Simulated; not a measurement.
# Pd4Mo2, r2SCANh: a self-consistent calculation at fixed positions

Program: an electronic-structure code (development build), plane waves with its own PAW datasets. The cell is a known structure type with other elements put in, at an estimated volume. It was generated, and needn't be a real material.

## Input

Lengths are in Å, energies in eV and positions fractional. Keys for the starting density, mixing and convergence are left out.

```yaml
crystal:
  lattice:
    - [5.634937, 0.0, 0.0]
    - [0.0, 5.634937, 0.0]
    - [0.0, 0.0, 3.270781]
  atoms:
    - { symbol: Pd, position: [0.3018, 0.3018, 0.0] }
    - { symbol: Pd, position: [0.1982, 0.8018, 0.5] }
    - { symbol: Pd, position: [0.6982, 0.6982, 0.0] }
    - { symbol: Pd, position: [0.8018, 0.1982, 0.5] }
    - { symbol: Mo, position: [0.0, 0.0, 0.0] }
    - { symbol: Mo, position: [0.5, 0.5, 0.5] }
kpoints:
  mp_grid: { grid: [2, 2, 4], shift: [0, 0, 0] }
magnetization:
  spin_polarized: false
scf:
  occupations: { method: gaussian, width: 0.0467 }
hamiltonian:
  pseudopotentials: { kind: paw }
  xc: r2scanh
basis:
  ecutwfc: 500
```

## Result

The hybrid ran on the mesh above. Its free energy and density were then corrected to a 3×3×6 mesh, by adding the change that an r2SCAN run showed between the two meshes.

- Free energy: -37865.0341 eV per cell, -6310.8390 eV per atom (its zero depends on the PAW datasets)
- Valence electrons: 100
- k-points at the start of the run: 9
- Spin: not polarised

Electrons near each atom are the smooth valence density's integral over a sphere (radii in Å: Pd 1.40, Mo 1.40). The spheres may overlap, only waves up to 11 Å⁻¹ are summed, and the values aren't ionic charges.

| Atom | Electrons |
|---|---|
| Pd 1 | 17.81 |
| Pd 2 | 17.81 |
| Pd 3 | 17.81 |
| Pd 4 | 17.81 |
| Mo 5 | 13.60 |
| Mo 6 | 13.60 |

Long-wave Fourier components of the smooth valence density, as its integral over the cell times exp(-iG·r), in electrons:

| h k l | d, Å | Re | Im |
|---|---|---|---|
| 1 1 0 | 3.985 | 25.1 | 0.00 |
| 1 -1 0 | 3.985 | 25.1 | 0.00 |
| 0 1 1 | 2.829 | 0.16 | 0.00 |
| 0 1 -1 | 2.829 | 0.16 | 0.00 |
| 1 0 1 | 2.829 | 0.16 | 0.00 |
| 1 0 -1 | 2.829 | 0.16 | 0.00 |
| 0 2 0 | 2.817 | -20.6 | 0.00 |
| 2 0 0 | 2.817 | -20.6 | 0.00 |
| 1 1 1 | 2.528 | -35.7 | 0.00 |
| 1 1 -1 | 2.528 | -35.7 | 0.00 |
| 1 -1 1 | 2.528 | 35.7 | 0.00 |
| 1 -1 -1 | 2.528 | 35.7 | 0.00 |
| 1 2 0 | 2.520 | 22.9 | 0.00 |
| 1 -2 0 | 2.520 | -22.9 | 0.00 |

This state isn't known to be the ground state.
